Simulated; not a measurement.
# Mg4Se2Ag2As2, a composed functional: a self-consistent calculation at fixed positions

Program: an electronic-structure code (development build), plane waves with its own PAW datasets. The cell is a stack of two films. It was generated, and needn't be a real material.

## Input

Lengths are in Å, energies in eV and positions fractional. Keys for the starting density, mixing and convergence are left out.

```yaml
crystal:
  lattice:
    - [4.112151, 0.009382, 0.201808]
    - [2.04795, -3.533821, 0.187074]
    - [0.710557, -0.350335, 14.905041]
  atoms:
    - { symbol: Mg, position: [0.085716, 0.958642, 0.054907] }
    - { symbol: Mg, position: [0.37135, 0.344419, 0.237685] }
    - { symbol: Se, position: [0.743939, 0.6635, 0.131559] }
    - { symbol: Se, position: [0.112818, 0.95143, 0.325158] }
    - { symbol: Ag, position: [0.505804, 0.735533, 0.537859] }
    - { symbol: Ag, position: [0.919581, 0.059333, 0.819711] }
    - { symbol: Mg, position: [0.297, 0.362575, 0.473196] }
    - { symbol: Mg, position: [0.518122, 0.765479, 0.764106] }
    - { symbol: As, position: [0.888701, 0.081101, 0.608132] }
    - { symbol: As, position: [0.186733, 0.457586, 0.878715] }
kpoints:
  mp_grid: { grid: [5, 5, 2], shift: [0.0, 0.0, 0.0] }
magnetization:
  spin_polarized: false
scf:
  occupations: { method: fermi_dirac, width: 0.1041 }
  lower_state_search: "off"
hamiltonian:
  pseudopotentials: { kind: paw }
  xc: { exchange: rpbe, correlation: lyp }
basis:
  ecutwfc: 420
```

## Result

- Free energy: -43576.5066 eV per cell, -4357.6507 eV per atom (its zero depends on the PAW datasets)
- Energy extrapolated to zero smearing: -43576.4551 eV per cell
- Valence electrons: 140
- k-points at the start of the run: 26
- Spin: not polarised

Electrons near each atom are the smooth valence density's integral over a sphere (radii in Å: Mg 1.40, Se 1.40, Ag 1.40, As 1.40). The spheres may overlap, only waves up to 11 Å⁻¹ are summed, and the values aren't ionic charges.

| Atom | Electrons |
|---|---|
| Mg 1 | 8.85 |
| Mg 2 | 8.91 |
| Se 3 | 15.21 |
| Se 4 | 15.11 |
| Ag 5 | 18.41 |
| Ag 6 | 18.53 |
| Mg 7 | 9.06 |
| Mg 8 | 9.21 |
| As 9 | 14.14 |
| As 10 | 14.30 |

Long-wave Fourier components of the smooth valence density, as its integral over the cell times exp(-iG·r), in electrons:

| h k l | d, Å | Re | Im |
|---|---|---|---|
| 0 0 1 | 14.839 | -6.37 | 10.2 |
| 0 0 2 | 7.420 | -4.43 | 0.52 |
| 0 0 3 | 4.946 | -34.9 | 10.0 |
| 0 0 4 | 3.710 | -9.96 | -42.5 |
| 1 0 0 | 3.558 | 11.4 | -7.35 |
| 0 1 0 | 3.535 | 14.9 | 12.0 |
| 1 1 0 | 3.533 | 19.7 | -8.38 |
| 1 1 1 | 3.523 | -9.59 | 19.1 |
| 1 0 1 | 3.508 | 7.45 | 8.45 |
| 0 1 1 | 3.477 | -3.00 | 7.17 |
| 1 0 -1 | 3.414 | 28.1 | 0.12 |
| 0 1 -1 | 3.402 | -9.99 | -8.15 |
| 1 1 -1 | 3.357 | -9.66 | -2.21 |
| 1 1 2 | 3.332 | -24.4 | 0.88 |

This state isn't known to be the ground state.
